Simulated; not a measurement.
# Mg8Bi8Ca4, a composed functional: a self-consistent calculation at fixed positions

Program: an electronic-structure code (development build), plane waves with its own PAW datasets. The cell is disordered. It was generated, and needn't be a real material.

## Input

Lengths are in Å, energies in eV and positions fractional. Keys for the starting density, mixing and convergence are left out.

```yaml
crystal:
  lattice:
    - [7.921867, 0.382848, -0.60868]
    - [-0.072476, 9.125713, -1.236072]
    - [-0.648339, -0.684338, 8.434068]
  atoms:
    - { symbol: Mg, position: [0.48913, 0.790075, 0.984956] }
    - { symbol: Mg, position: [0.511682, 0.135278, 0.193577] }
    - { symbol: Mg, position: [0.638741, 0.946009, 0.520587] }
    - { symbol: Mg, position: [0.407789, 0.056522, 0.830276] }
    - { symbol: Mg, position: [0.733523, 0.401052, 0.260997] }
    - { symbol: Mg, position: [0.765593, 0.930741, 0.865505] }
    - { symbol: Mg, position: [0.876975, 0.679542, 0.487769] }
    - { symbol: Mg, position: [0.737326, 0.256598, 0.853688] }
    - { symbol: Bi, position: [0.288198, 0.938758, 0.317735] }
    - { symbol: Bi, position: [0.089138, 0.420441, 0.879441] }
    - { symbol: Bi, position: [0.055145, 0.973767, 0.640394] }
    - { symbol: Bi, position: [0.10491, 0.789055, 0.977314] }
    - { symbol: Bi, position: [0.892688, 0.262968, 0.546827] }
    - { symbol: Bi, position: [0.475979, 0.64507, 0.364464] }
    - { symbol: Bi, position: [0.818653, 0.616492, 0.059958] }
    - { symbol: Bi, position: [0.673088, 0.537788, 0.691332] }
    - { symbol: Ca, position: [0.260344, 0.612028, 0.653685] }
    - { symbol: Ca, position: [0.419564, 0.253187, 0.559037] }
    - { symbol: Ca, position: [0.875146, 0.964978, 0.252144] }
    - { symbol: Ca, position: [0.140321, 0.377109, 0.258221] }
kpoints:
  mp_grid: { grid: [3, 2, 3], shift: [0.5, 0.5, 0.0] }
magnetization:
  spin_polarized: false
scf:
  occupations: { method: fermi_dirac }
  lower_state_search: "off"
hamiltonian:
  pseudopotentials: { kind: paw }
  xc: { exchange: r2scan, correlation: pbe }
basis:
  ecutwfc: 500
```

## Result

- Free energy: -121971.3457 eV per cell, -6098.5673 eV per atom (its zero depends on the PAW datasets)
- Energy extrapolated to zero smearing: -121971.1911 eV per cell
- Valence electrons: 240
- k-points at the start of the run: 9
- Spin: not polarised

Electrons near each atom are the smooth valence density's integral over a sphere (radii in Å: Mg 1.40, Bi 1.40, Ca 1.40). The spheres may overlap, only waves up to 11 Å⁻¹ are summed, and the values aren't ionic charges.

| Atom | Electrons |
|---|---|
| Mg 1 | 8.81 |
| Mg 2 | 8.82 |
| Mg 3 | 8.87 |
| Mg 4 | 8.80 |
| Mg 5 | 8.83 |
| Mg 6 | 8.84 |
| Mg 7 | 8.83 |
| Mg 8 | 8.76 |
| Bi 9 | 12.89 |
| Bi 10 | 12.88 |
| Bi 11 | 12.86 |
| Bi 12 | 12.90 |
| Bi 13 | 12.87 |
| Bi 14 | 12.89 |
| Bi 15 | 12.91 |
| Bi 16 | 12.91 |
| Ca 17 | 8.41 |
| Ca 18 | 8.41 |
| Ca 19 | 8.43 |
| Ca 20 | 8.32 |

Long-wave Fourier components of the smooth valence density, as its integral over the cell times exp(-iG·r), in electrons:

| h k l | d, Å | Re | Im |
|---|---|---|---|
| 0 1 0 | 8.997 | 2.46 | 15.8 |
| 0 0 1 | 8.200 | -9.47 | 9.38 |
| 1 0 0 | 7.856 | 5.09 | 20.1 |
| 0 1 -1 | 6.805 | -9.25 | 15.2 |
| 1 0 -1 | 6.149 | 12.5 | -12.8 |
| 1 1 0 | 5.970 | -2.56 | -15.0 |
| 1 -1 0 | 5.867 | -14.6 | -12.1 |
| 1 1 -1 | 5.532 | -10.9 | 5.28 |
| 0 1 1 | 5.517 | 3.51 | 10.7 |
| 1 0 1 | 5.293 | 2.68 | 10.5 |
| 1 -1 1 | 4.827 | -23.3 | -7.18 |
| 1 -1 -1 | 4.718 | -12.1 | -7.88 |
| 0 2 0 | 4.499 | 11.8 | 8.18 |
| 0 2 -1 | 4.343 | -9.97 | 6.10 |

This state isn't known to be the ground state.
